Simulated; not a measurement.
# PdTb, r2SCAN: a self-consistent calculation at fixed positions

Program: an electronic-structure code (development build), plane waves with its own PAW datasets. The cell is a known structure type with other elements put in, at an estimated volume. It was generated, and needn't be a real material.

## Input

Lengths are in Å, energies in eV and positions fractional. Keys for the starting density, mixing and convergence are left out.

```yaml
crystal:
  lattice:
    - [3.53870546, 0.0, 0.0]
    - [0.0, 3.53870546, 0.0]
    - [0.0, 0.0, 3.53870546]
  atoms:
    - { symbol: Pd, position: [0.5, 0.5, 0.5] }
    - { symbol: Tb, position: [0.0, 0.0, 0.0] }
kpoints:
  mp_grid: { grid: [5, 5, 5], shift: [0.0, 0.0, 0.0] }
magnetization:
  spin_polarized: false
scf:
  occupations: { method: fermi_dirac }
  lower_state_search: standard
hamiltonian:
  pseudopotentials: { kind: paw }
  xc: r2scan
basis:
  ecutwfc: 500
```

## Result

- Free energy: -16938.7084 eV per cell, -8469.3542 eV per atom (its zero depends on the PAW datasets)
- Energy extrapolated to zero smearing: -16938.6213 eV per cell
- Valence electrons: 37
- k-points at the start of the run: 63 (the crystal's symmetry wasn't imposed)
- Spin: not polarised

Electrons near each atom are the smooth valence density's integral over a sphere (radii in Å: Pd 1.40, Tb 1.40). The spheres may overlap, only waves up to 11 Å⁻¹ are summed, and the values aren't ionic charges.

| Atom | Electrons |
|---|---|
| Pd 1 | 17.31 |
| Tb 2 | 16.81 |

Long-wave Fourier components of the smooth valence density, as the integral over the cell of the density times exp(-iG·r), in electrons:

| h k l | d, Å | Re | Im |
|---|---|---|---|
| 0 0 1 | 3.539 | -0.17 | 0.00 |
| 0 1 0 | 3.539 | -0.17 | 0.00 |
| 1 0 0 | 3.539 | -0.17 | 0.00 |
| 0 1 1 | 2.502 | 19.8 | 0.00 |
| 0 1 -1 | 2.502 | 19.8 | 0.00 |
| 1 0 1 | 2.502 | 19.8 | 0.00 |
| 1 0 -1 | 2.502 | 19.8 | 0.00 |
| 1 1 0 | 2.502 | 19.8 | 0.00 |
| 1 -1 0 | 2.502 | 19.8 | 0.00 |
| 1 1 1 | 2.043 | 0.42 | 0.00 |
| 1 1 -1 | 2.043 | 0.42 | 0.00 |
| 1 -1 1 | 2.043 | 0.42 | 0.00 |
| 1 -1 -1 | 2.043 | 0.42 | 0.00 |
| 0 0 2 | 1.769 | 12.4 | 0.00 |

This state isn't known to be the ground state. Spin polarisation was switched off, and a magnetic state may lie much lower.
